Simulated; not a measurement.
# Bi2In2Te4, r2SCANh: a self-consistent calculation at fixed positions

Program: an electronic-structure code (development build), plane waves with its own PAW datasets. The cell is a known structure type with other elements put in, at an estimated volume. It was generated, and needn't be a real material.

## Input

Lengths are in Å, energies in eV and positions fractional. Keys for the starting density, mixing and convergence are left out.

```yaml
crystal:
  lattice:
    - [-4.28911, 4.28911, 3.626101]
    - [4.28911, -4.28911, 3.626101]
    - [4.28911, 4.28911, -3.626101]
  atoms:
    - { symbol: Bi, position: [0.25, 0.25, 0.0] }
    - { symbol: Bi, position: [0.75, 0.75, 0.0] }
    - { symbol: In, position: [0.75, 0.25, 0.5] }
    - { symbol: In, position: [0.25, 0.75, 0.5] }
    - { symbol: Te, position: [0.6813, 0.1813, 0.8626] }
    - { symbol: Te, position: [0.1813, 0.3187, 0.5] }
    - { symbol: Te, position: [0.3187, 0.8187, 0.1374] }
    - { symbol: Te, position: [0.8187, 0.6813, 0.5] }
kpoints:
  mp_grid: { grid: [2, 2, 2], shift: [0, 0, 0] }
magnetization:
  spin_polarized: false
scf:
  occupations: { method: cold, width: 0.0198 }
hamiltonian:
  pseudopotentials: { kind: paw }
  xc: r2scanh
basis:
  ecutwfc: 500
```

## Result

The hybrid ran on the mesh above. Its free energy and density were then corrected to a 3×3×3 mesh, by adding the change that an r2SCAN run showed between the two meshes.

- Free energy: -64023.2233 eV per cell, -8002.9029 eV per atom (its zero depends on the PAW datasets)
- Valence electrons: 120
- k-points at the start of the run: 4
- Spin: not polarised

Electrons near each atom are the smooth valence density's integral over a sphere (radii in Å: Bi 1.40, In 1.40, Te 1.40). The spheres may overlap, only waves up to 11 Å⁻¹ are summed, and the values aren't ionic charges.

| Atom | Electrons |
|---|---|
| Bi 1 | 12.59 |
| Bi 2 | 12.59 |
| In 3 | 11.42 |
| In 4 | 11.42 |
| Te 5 | 14.06 |
| Te 6 | 14.06 |
| Te 7 | 14.06 |
| Te 8 | 14.06 |

Long-wave Fourier components of the smooth valence density, as its integral over the cell times exp(-iG·r), in electrons:

| h k l | d, Å | Re | Im |
|---|---|---|---|
| 0 0 1 | 6.066 | -6.77 | 0.00 |
| 1 -1 0 | 6.066 | -6.77 | 0.00 |
| 1 -1 1 | 4.289 | 9.13 | 0.00 |
| 1 -1 -1 | 4.289 | 9.13 | 0.00 |
| 1 1 -1 | 3.626 | 7.61 | 0.00 |
| 0 1 1 | 3.391 | 28.6 | 0.00 |
| 0 1 -2 | 3.391 | -28.6 | 0.00 |
| 1 0 1 | 3.391 | -28.6 | 0.00 |
| 1 0 -2 | 3.391 | 28.6 | 0.00 |
| 1 -2 0 | 3.391 | -28.6 | 0.00 |
| 1 -2 1 | 3.391 | 28.6 | 0.00 |
| 2 -1 0 | 3.391 | 28.6 | 0.00 |
| 2 -1 -1 | 3.391 | -28.6 | 0.00 |
| 0 2 -1 | 3.112 | -7.43 | 0.00 |

This state isn't known to be the ground state.
